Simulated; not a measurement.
# Cu4K4O8, PBE +U: a self-consistent calculation at fixed positions

Program: an electronic-structure code (development build), plane waves with its own PAW datasets. The cell matches entry 1530993 of the Crystallography Open Database, at 0.981 times its volume per atom.

## Input

Lengths are in Å, energies in eV and positions fractional. Keys for the starting density, mixing and convergence are left out.

```yaml
crystal:
  lattice:
    - [4.34703984, 0.0, 0.0]
    - [0.0, 11.62423294, 0.0]
    - [0.0, 0.0, -5.38238053]
  atoms:
    - { symbol: Cu, position: [0.0, 0.0059, 0.75] }
    - { symbol: Cu, position: [0.5, 0.5059, 0.75] }
    - { symbol: Cu, position: [0.0, 0.9941, 0.25] }
    - { symbol: Cu, position: [0.5, 0.4941, 0.25] }
    - { symbol: K, position: [0.0, 0.3005, 0.75] }
    - { symbol: K, position: [0.5, 0.8005, 0.75] }
    - { symbol: K, position: [0.0, 0.6995, 0.25] }
    - { symbol: K, position: [0.5, 0.1995, 0.25] }
    - { symbol: O, position: [0.0, 0.1049, 0.0] }
    - { symbol: O, position: [0.5, 0.6049, 0.0] }
    - { symbol: O, position: [0.0, 0.8951, 0.5] }
    - { symbol: O, position: [0.5, 0.3951, 0.5] }
    - { symbol: O, position: [0.0, 0.8951, 0.0] }
    - { symbol: O, position: [0.5, 0.3951, 0.0] }
    - { symbol: O, position: [0.0, 0.1049, 0.5] }
    - { symbol: O, position: [0.5, 0.6049, 0.5] }
kpoints:
  mp_grid: { grid: [4, 2, 4], shift: [0.0, 0.0, 0.0] }
magnetization:
  spin_polarized: true
scf:
  occupations: { method: fermi_dirac }
hamiltonian:
  pseudopotentials: { kind: paw }
  xc: pbe
  hubbard:
    projectors: all-electron-ortho-atomic
    sites: [{ species: Cu, l: d, u_eff: 3.2 }]
basis:
  ecutwfc: 420
```

## Result

- Free energy: -37183.9648 eV per cell, -2323.9978 eV per atom (its zero depends on the PAW datasets)
- Energy extrapolated to zero smearing: -37183.9627 eV per cell
- Valence electrons: 160
- k-points at the start of the run: 18
- Spin: collinear, with every site's spin moment under 0.01 μB

Electrons near each atom are the smooth valence density's integral over a sphere (radii in Å: Cu 1.40, K 1.40, O 0.95). The spheres may overlap, only waves up to 11 Å⁻¹ are summed, and the values aren't ionic charges.

| Atom | Electrons |
|---|---|
| Cu 1 | 20.07 |
| Cu 2 | 20.07 |
| Cu 3 | 20.07 |
| Cu 4 | 20.07 |
| K 5 | 7.87 |
| K 6 | 7.87 |
| K 7 | 7.87 |
| K 8 | 7.87 |
| O 9 | 5.65 |
| O 10 | 5.65 |
| O 11 | 5.65 |
| O 12 | 5.65 |
| O 13 | 5.65 |
| O 14 | 5.65 |
| O 15 | 5.65 |
| O 16 | 5.65 |

Long-wave Fourier components of the smooth valence density, as its integral over the cell times exp(-iG·r), in electrons:

| h k l | d, Å | Re | Im |
|---|---|---|---|
| 0 2 0 | 5.812 | 56.7 | 0.00 |
| 1 1 0 | 4.072 | 89.2 | 0.00 |
| 1 -1 0 | 4.072 | 89.2 | 0.00 |
| 0 2 1 | 3.949 | -10.1 | 0.00 |
| 0 2 -1 | 3.949 | 10.1 | 0.00 |
| 1 1 1 | 3.247 | 22.9 | 0.00 |
| 1 1 -1 | 3.247 | -22.9 | 0.00 |
| 1 -1 1 | 3.247 | -22.9 | 0.00 |
| 1 -1 -1 | 3.247 | 22.9 | 0.00 |
| 0 4 0 | 2.906 | 30.7 | 0.00 |
| 1 3 0 | 2.893 | 58.2 | 0.00 |
| 1 -3 0 | 2.893 | 58.2 | 0.00 |
| 0 0 2 | 2.691 | -39.4 | 0.00 |
| 0 4 1 | 2.557 | 24.4 | 0.00 |

This state isn't known to be the ground state.
